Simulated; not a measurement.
# CaTiO3, a composed functional: a self-consistent calculation at fixed positions

Program: an electronic-structure code (development build), plane waves with its own PAW datasets. The cell matches entry 1567490 of the Crystallography Open Database, at 0.925 times its volume per atom.

## Input

Lengths are in Å, energies in eV and positions fractional. Keys for the starting density, mixing and convergence are left out.

```yaml
crystal:
  lattice:
    - [3.796953, 0.0, 0.0]
    - [0.0, 3.796953, 0.0]
    - [0.0, 0.0, 3.796953]
  atoms:
    - { symbol: Ca, position: [0.0, 0.0, 0.0] }
    - { symbol: Ti, position: [0.5, 0.5, 0.5], spin: 1.0 }
    - { symbol: O, position: [0.5, 0.5, 0.0] }
    - { symbol: O, position: [0.0, 0.5, 0.5] }
    - { symbol: O, position: [0.5, 0.0, 0.5] }
kpoints:
  mp_grid: { grid: [3, 3, 3], shift: [0, 0, 0] }
magnetization:
  spin_polarized: true
scf:
  occupations: { method: fermi_dirac }
hamiltonian:
  pseudopotentials: { kind: paw }
  xc: { exchange: pbe, correlation: pbe, exx: { coeff: 0.128 } }
basis:
  ecutwfc: 420
```

## Result

The hybrid ran on the mesh above. Its free energy and density were then corrected to a 5×5×5 mesh, by adding the change that a PBE run showed between the two meshes.

- Free energy: -6027.0260 eV per cell, -1205.4052 eV per atom (its zero depends on the PAW datasets)
- Valence electrons: 40
- k-points at the start of the run: 4
- Spin: collinear, with every site's spin moment under 0.01 μB

Electrons near each atom are the smooth valence density's integral over a sphere (radii in Å: Ca 1.40, Ti 1.40, O 0.95). The spheres may overlap, only waves up to 11 Å⁻¹ are summed, and the values aren't ionic charges.

| Atom | Electrons |
|---|---|
| Ca 1 | 8.36 |
| Ti 2 | 12.59 |
| O 3 | 5.81 |
| O 4 | 5.81 |
| O 5 | 5.81 |

Long-wave Fourier components of the smooth valence density, as its integral over the cell times exp(-iG·r), in electrons:

| h k l | d, Å | Re | Im |
|---|---|---|---|
| 0 0 1 | 3.797 | -6.86 | 0.00 |
| 0 1 0 | 3.797 | -6.86 | 0.00 |
| 1 0 0 | 3.797 | -6.86 | 0.00 |
| 0 1 1 | 2.685 | 7.37 | 0.00 |
| 0 1 -1 | 2.685 | 7.37 | 0.00 |
| 1 0 1 | 2.685 | 7.37 | 0.00 |
| 1 0 -1 | 2.685 | 7.37 | 0.00 |
| 1 1 0 | 2.685 | 7.37 | 0.00 |
| 1 -1 0 | 2.685 | 7.37 | 0.00 |
| 1 1 1 | 2.192 | 9.08 | 0.00 |
| 1 1 -1 | 2.192 | 9.08 | 0.00 |
| 1 -1 1 | 2.192 | 9.08 | 0.00 |
| 1 -1 -1 | 2.192 | 9.08 | 0.00 |
| 0 0 2 | 1.899 | 16.2 | 0.00 |

This state isn't known to be the ground state.
